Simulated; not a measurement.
# Ge2Lu2Au2, r2SCAN: a self-consistent calculation at fixed positions

Program: an electronic-structure code (development build), plane waves with its own PAW datasets. The cell is a known structure type with other elements put in, at an estimated volume, with no exact symmetry. It was generated, and needn't be a real material.

## Input

Lengths are in Å, energies in eV and positions fractional. Keys for the starting density, mixing and convergence are left out.

```yaml
crystal:
  lattice:
    - [4.2793091, 0.02358895, 0.04416514]
    - [-2.11922629, 3.79255071, 0.0152178]
    - [0.07177313, 0.06999304, 6.98809218]
  atoms:
    - { symbol: Ge, position: [0.259996, 0.672071, 0.284882] }
    - { symbol: Ge, position: [0.637803, 0.304812, 0.759336] }
    - { symbol: Lu, position: [0.047699, 0.95275, 0.962346] }
    - { symbol: Lu, position: [0.917458, 0.942889, 0.536475] }
    - { symbol: Au, position: [0.329192, 0.700653, 0.692403] }
    - { symbol: Au, position: [0.613297, 0.309528, 0.210406] }
kpoints:
  mp_grid: { grid: [5, 5, 3], shift: [0.5, 0.5, 0.0] }
magnetization:
  spin_polarized: false
scf:
  occupations: { method: fermi_dirac }
  lower_state_search: "off"
hamiltonian:
  pseudopotentials: { kind: paw }
  xc: r2scan
basis:
  ecutwfc: 500
```

## Result

- Free energy: -64422.3848 eV per cell, -10737.0641 eV per atom (its zero depends on the PAW datasets)
- Energy extrapolated to zero smearing: -64422.3582 eV per cell
- Valence electrons: 116
- k-points at the start of the run: 38
- Spin: not polarised

Electrons near each atom are the smooth valence density's integral over a sphere (radii in Å: Ge 1.40, Lu 1.40, Au 1.40). The spheres may overlap, only waves up to 11 Å⁻¹ are summed, and the values aren't ionic charges.

| Atom | Electrons |
|---|---|
| Ge 1 | 13.22 |
| Ge 2 | 13.49 |
| Lu 3 | 23.04 |
| Lu 4 | 23.19 |
| Au 5 | 18.41 |
| Au 6 | 18.09 |

Long-wave Fourier components of the smooth valence density, as the integral over the cell of the density times exp(-iG·r), in electrons:

| h k l | d, Å | Re | Im |
|---|---|---|---|
| 0 0 1 | 6.986 | -3.94 | 10.2 |
| 0 1 0 | 3.804 | 18.4 | 12.1 |
| 1 0 0 | 3.746 | 10.2 | -1.79 |
| 1 -1 0 | 3.712 | 6.09 | -14.6 |
| 0 0 2 | 3.493 | -8.16 | -9.10 |
| 0 1 1 | 3.369 | -5.82 | -0.78 |
| 1 0 1 | 3.340 | 0.90 | 0.02 |
| 0 1 -1 | 3.313 | 8.39 | -21.0 |
| 1 -1 1 | 3.289 | -3.49 | -13.7 |
| 1 -1 -1 | 3.267 | 5.03 | -27.4 |
| 1 0 -1 | 3.264 | 1.13 | -10.5 |
| 0 1 2 | 2.598 | 38.7 | 13.2 |
| 1 0 2 | 2.591 | 47.7 | 11.6 |
| 1 -1 2 | 2.554 | 48.5 | 2.20 |

This state isn't known to be the ground state.
